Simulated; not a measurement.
# Cs3AlF6, PBE: a self-consistent calculation at fixed positions

Program: an electronic-structure code (development build), plane waves with its own PAW datasets. The cell is strained, with displaced atoms. It was generated, and needn't be a real material.

## Input

Lengths are in Å, energies in eV and positions fractional. Keys for the starting density, mixing and convergence are left out.

```yaml
crystal:
  lattice:
    - [0.151574, 4.890528, 4.891712]
    - [4.866441, 0.138226, 4.90506]
    - [4.830716, 4.86815, 0.173952]
  atoms:
    - { symbol: Cs, position: [0.237157, 0.261476, 0.226308] }
    - { symbol: Cs, position: [0.743462, 0.750866, 0.736373] }
    - { symbol: Cs, position: [0.988596, 0.013853, 0.993925] }
    - { symbol: Al, position: [0.529918, 0.476665, 0.502784] }
    - { symbol: F, position: [0.301125, 0.703313, 0.30575] }
    - { symbol: F, position: [0.317968, 0.706527, 0.693452] }
    - { symbol: F, position: [0.68927, 0.329702, 0.678824] }
    - { symbol: F, position: [0.674362, 0.318746, 0.308738] }
    - { symbol: F, position: [0.337825, 0.300184, 0.682375] }
    - { symbol: F, position: [0.695422, 0.692226, 0.310992] }
kpoints:
  mp_grid: { grid: [4, 3, 4], shift: [0.5, 0.0, 0.0] }
magnetization:
  spin_polarized: false
scf:
  occupations: { method: fermi_dirac, width: 0.1444 }
  lower_state_search: "off"
hamiltonian:
  pseudopotentials: { kind: paw }
  xc: pbe
basis:
  ecutwfc: 420
```

## Result

- Free energy: -22413.6327 eV per cell, -2241.3633 eV per atom (its zero depends on the PAW datasets)
- Energy extrapolated to zero smearing: -22413.6327 eV per cell
- Valence electrons: 72
- k-points at the start of the run: 24
- Spin: not polarised

Electrons near each atom are the smooth valence density's integral over a sphere (radii in Å: Cs 1.40, Al 1.40, F 0.96). The spheres may overlap, only waves up to 11 Å⁻¹ are summed, and the values aren't ionic charges.

| Atom | Electrons |
|---|---|
| Cs 1 | 6.68 |
| Cs 2 | 6.68 |
| Cs 3 | 6.70 |
| Al 4 | 5.05 |
| F 5 | 6.69 |
| F 6 | 6.70 |
| F 7 | 6.81 |
| F 8 | 6.78 |
| F 9 | 6.76 |
| F 10 | 6.74 |

Long-wave Fourier components of the smooth valence density, as its integral over the cell times exp(-iG·r), in electrons:

| h k l | d, Å | Re | Im |
|---|---|---|---|
| 1 1 1 | 5.719 | -8.67 | 0.82 |
| 0 1 0 | 5.505 | -9.98 | 0.17 |
| 1 0 0 | 5.483 | -11.3 | 0.96 |
| 0 0 1 | 5.450 | -10.2 | -0.05 |
| 1 0 1 | 4.807 | 12.4 | -3.23 |
| 1 1 0 | 4.807 | 12.6 | -1.33 |
| 0 1 1 | 4.769 | 12.0 | -0.29 |
| 2 1 1 | 3.456 | 6.67 | 2.57 |
| 1 2 1 | 3.453 | 5.35 | 0.75 |
| 1 1 2 | 3.426 | 5.33 | 2.11 |
| 1 -1 0 | 3.347 | 6.35 | -2.38 |
| 0 1 -1 | 3.345 | 6.33 | -1.13 |
| 1 0 -1 | 3.322 | 7.37 | 0.13 |
| 2 2 1 | 2.961 | 7.57 | -0.83 |

This state isn't known to be the ground state.
